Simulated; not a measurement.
# RuHf, r2SCAN: a self-consistent calculation at fixed positions

Program: an electronic-structure code (development build), plane waves with its own PAW datasets. The cell is a known structure type with other elements put in, at an estimated volume. It was generated, and needn't be a real material.

## Input

Lengths are in Å, energies in eV and positions fractional. Keys for the starting density, mixing and convergence are left out.

```yaml
crystal:
  lattice:
    - [3.259754, 0.0, 0.0]
    - [0.0, 3.259754, 0.0]
    - [0.0, 0.0, 3.259754]
  atoms:
    - { symbol: Ru, position: [0.0, 0.0, 0.0] }
    - { symbol: Hf, position: [0.5, 0.5, 0.5] }
kpoints:
  mp_grid: { grid: [6, 6, 6], shift: [0.0, 0.0, 0.0] }
magnetization:
  spin_polarized: false
scf:
  occupations: { method: fermi_dirac }
  lower_state_search: "off"
hamiltonian:
  pseudopotentials: { kind: paw }
  xc: r2scan
basis:
  ecutwfc: 500
```

## Result

- Free energy: -21625.4417 eV per cell, -10812.7208 eV per atom (its zero depends on the PAW datasets)
- Energy extrapolated to zero smearing: -21625.4279 eV per cell
- Valence electrons: 42
- k-points at the start of the run: 20
- Spin: not polarised

Electrons near each atom are the smooth valence density's integral over a sphere (radii in Å: Ru 1.40, Hf 1.40). The spheres may overlap, only waves up to 11 Å⁻¹ are summed, and the values aren't ionic charges.

| Atom | Electrons |
|---|---|
| Ru 1 | 15.25 |
| Hf 2 | 24.06 |

Long-wave Fourier components of the smooth valence density, as its integral over the cell times exp(-iG·r), in electrons:

| h k l | d, Å | Re | Im |
|---|---|---|---|
| 0 0 1 | 3.260 | -7.90 | 0.00 |
| 0 1 0 | 3.260 | -7.90 | 0.00 |
| 1 0 0 | 3.260 | -7.90 | 0.00 |
| 0 1 1 | 2.305 | 21.2 | 0.00 |
| 0 1 -1 | 2.305 | 21.2 | 0.00 |
| 1 0 1 | 2.305 | 21.2 | 0.00 |
| 1 0 -1 | 2.305 | 21.2 | 0.00 |
| 1 1 0 | 2.305 | 21.2 | 0.00 |
| 1 -1 0 | 2.305 | 21.2 | 0.00 |
| 1 1 1 | 1.882 | -6.19 | 0.00 |
| 1 1 -1 | 1.882 | -6.19 | 0.00 |
| 1 -1 1 | 1.882 | -6.19 | 0.00 |
| 1 -1 -1 | 1.882 | -6.19 | 0.00 |
| 0 0 2 | 1.630 | 12.9 | 0.00 |

This state isn't known to be the ground state.
